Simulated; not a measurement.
# O2RbSm, a composed functional: a self-consistent calculation at fixed positions

Program: an electronic-structure code (development build), plane waves with its own PAW datasets. The cell matches entry 1534330 of the Crystallography Open Database, at 0.973 times its volume per atom.

## Input

Lengths are in Å, energies in eV and positions fractional. Keys for the starting density, mixing and convergence are left out.

```yaml
crystal:
  lattice:
    - [1.781429, 3.085524, 0.0]
    - [-1.781429, 3.085524, 0.0]
    - [0.0, -2.057013, 6.458405]
  atoms:
    - { symbol: O, position: [0.22, 0.22, 0.66] }
    - { symbol: O, position: [0.78, 0.78, 0.34] }
    - { symbol: Rb, position: [0.0, 0.0, 0.0] }
    - { symbol: Sm, position: [0.5, 0.5, 0.5] }
kpoints:
  mp_grid: { grid: [6, 6, 3], shift: [0.0, 0.0, 0.0] }
magnetization:
  spin_polarized: false
scf:
  occupations: { method: fermi_dirac }
  lower_state_search: standard
hamiltonian:
  pseudopotentials: { kind: paw }
  xc: { exchange: r2scan, correlation: pbe }
basis:
  ecutwfc: 500
```

## Result

- Free energy: -12672.6307 eV per cell, -3168.1577 eV per atom (its zero depends on the PAW datasets)
- Energy extrapolated to zero smearing: -12672.5096 eV per cell
- Valence electrons: 37
- k-points at the start of the run: 56 (the crystal's symmetry wasn't imposed)
- Spin: not polarised

Electrons near each atom are the smooth valence density's integral over a sphere (radii in Å: O 0.95, Rb 1.40, Sm 1.40). The spheres may overlap, only waves up to 11 Å⁻¹ are summed, and the values aren't ionic charges.

| Atom | Electrons |
|---|---|
| O 1 | 5.73 |
| O 2 | 5.73 |
| Rb 3 | 7.51 |
| Sm 4 | 13.87 |

Long-wave Fourier components of the smooth valence density, as the integral over the cell of the density times exp(-iG·r), in electrons:

| h k l | d, Å | Re | Im |
|---|---|---|---|
| 0 0 1 | 6.458 | -12.6 | 0.00 |
| 0 0 2 | 3.229 | 9.62 | 0.00 |
| 0 1 0 | 3.047 | -2.75 | 0.00 |
| 1 0 0 | 3.047 | -2.75 | 0.00 |
| 1 1 -1 | 3.047 | -2.75 | 0.00 |
| 0 1 -1 | 2.940 | 4.07 | 0.00 |
| 1 0 -1 | 2.940 | 4.07 | 0.00 |
| 1 1 0 | 2.940 | 4.07 | 0.00 |
| 0 1 1 | 2.602 | 17.0 | 0.00 |
| 1 0 1 | 2.602 | 17.0 | 0.00 |
| 1 1 -2 | 2.602 | 17.0 | 0.00 |
| 1 1 1 | 2.414 | 2.30 | 0.00 |
| 0 1 -2 | 2.414 | 2.30 | 0.00 |
| 1 0 -2 | 2.414 | 2.30 | 0.00 |

This state isn't known to be the ground state. Spin polarisation was switched off, and a magnetic state may lie much lower.
